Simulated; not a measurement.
# Sm2Cs2Cd2Se5S, r2SCAN: a self-consistent calculation at fixed positions

Program: an electronic-structure code (development build), plane waves with its own PAW datasets. The cell is a crystal's, with a point defect. It was generated, and needn't be a real material.

## Input

Lengths are in Å, energies in eV and positions fractional. Keys for the starting density, mixing and convergence are left out.

```yaml
crystal:
  lattice:
    - [4.419831, 0.119717, 0.033518]
    - [1.990233, -8.076094, 0.016638]
    - [-0.08732, -0.000172, -11.001731]
  atoms:
    - { symbol: Sm, position: [0.005259, 0.014044, 0.982276] }
    - { symbol: Sm, position: [0.995548, 0.961714, 0.497256] }
    - { symbol: Cs, position: [0.749664, 0.490836, 0.751963] }
    - { symbol: Cs, position: [0.232655, 0.503942, 0.263394] }
    - { symbol: Cd, position: [0.534458, 0.058003, 0.726899] }
    - { symbol: Cd, position: [0.541353, 0.944239, 0.235812] }
    - { symbol: Se, position: [0.289379, 0.239745, 0.955719] }
    - { symbol: Se, position: [0.65839, 0.697084, 0.447948] }
    - { symbol: Se, position: [0.585152, 0.760783, 0.036108] }
    - { symbol: S, position: [0.421021, 0.260938, 0.551367] }
    - { symbol: Se, position: [0.063864, 0.849727, 0.767576] }
    - { symbol: Se, position: [0.920486, 0.122137, 0.265296] }
kpoints:
  mp_grid: { grid: [4, 3, 2], shift: [0.0, 0.0, 0.0] }
magnetization:
  spin_polarized: false
scf:
  occupations: { method: fermi_dirac, width: 0.0294 }
  lower_state_search: standard
hamiltonian:
  pseudopotentials: { kind: paw }
  xc: r2scan
basis:
  ecutwfc: 500
```

## Result

- Free energy: -72726.5308 eV per cell, -6060.5442 eV per atom (its zero depends on the PAW datasets)
- Energy extrapolated to zero smearing: -72726.5092 eV per cell
- Valence electrons: 176
- k-points at the start of the run: 14
- Spin: not polarised

Electrons near each atom are the smooth valence density's integral over a sphere (radii in Å: Sm 1.40, Cs 1.40, Cd 1.40, Se 1.40, S 1.32). The spheres may overlap, only waves up to 11 Å⁻¹ are summed, and the values aren't ionic charges.

| Atom | Electrons |
|---|---|
| Sm 1 | 13.75 |
| Sm 2 | 13.55 |
| Cs 3 | 6.69 |
| Cs 4 | 6.69 |
| Cd 5 | 18.69 |
| Cd 6 | 18.73 |
| Se 7 | 15.11 |
| Se 8 | 14.97 |
| Se 9 | 14.98 |
| S 10 | 5.17 |
| Se 11 | 15.10 |
| Se 12 | 15.11 |

Long-wave Fourier components of the smooth valence density, as its integral over the cell times exp(-iG·r), in electrons:

| h k l | d, Å | Re | Im |
|---|---|---|---|
| 0 0 1 | 11.001 | 8.40 | -1.13 |
| 0 1 0 | 8.127 | 64.5 | 12.3 |
| 0 1 -1 | 6.538 | 1.74 | -9.26 |
| 0 1 1 | 6.535 | 11.4 | -8.14 |
| 0 0 2 | 5.500 | -8.58 | 9.18 |
| 0 1 -2 | 4.556 | -17.5 | 11.9 |
| 0 1 2 | 4.554 | -14.6 | 3.82 |
| 1 0 0 | 4.320 | -9.93 | 11.8 |
| 1 1 0 | 4.203 | -13.9 | -2.79 |
| 0 2 0 | 4.064 | 10.5 | -4.82 |
| 1 0 -1 | 4.042 | -14.3 | -19.4 |
| 1 0 1 | 4.000 | 8.53 | -11.8 |
| 1 1 -1 | 3.946 | 8.38 | -9.77 |
| 1 1 1 | 3.907 | -26.9 | -3.68 |

This state isn't known to be the ground state.
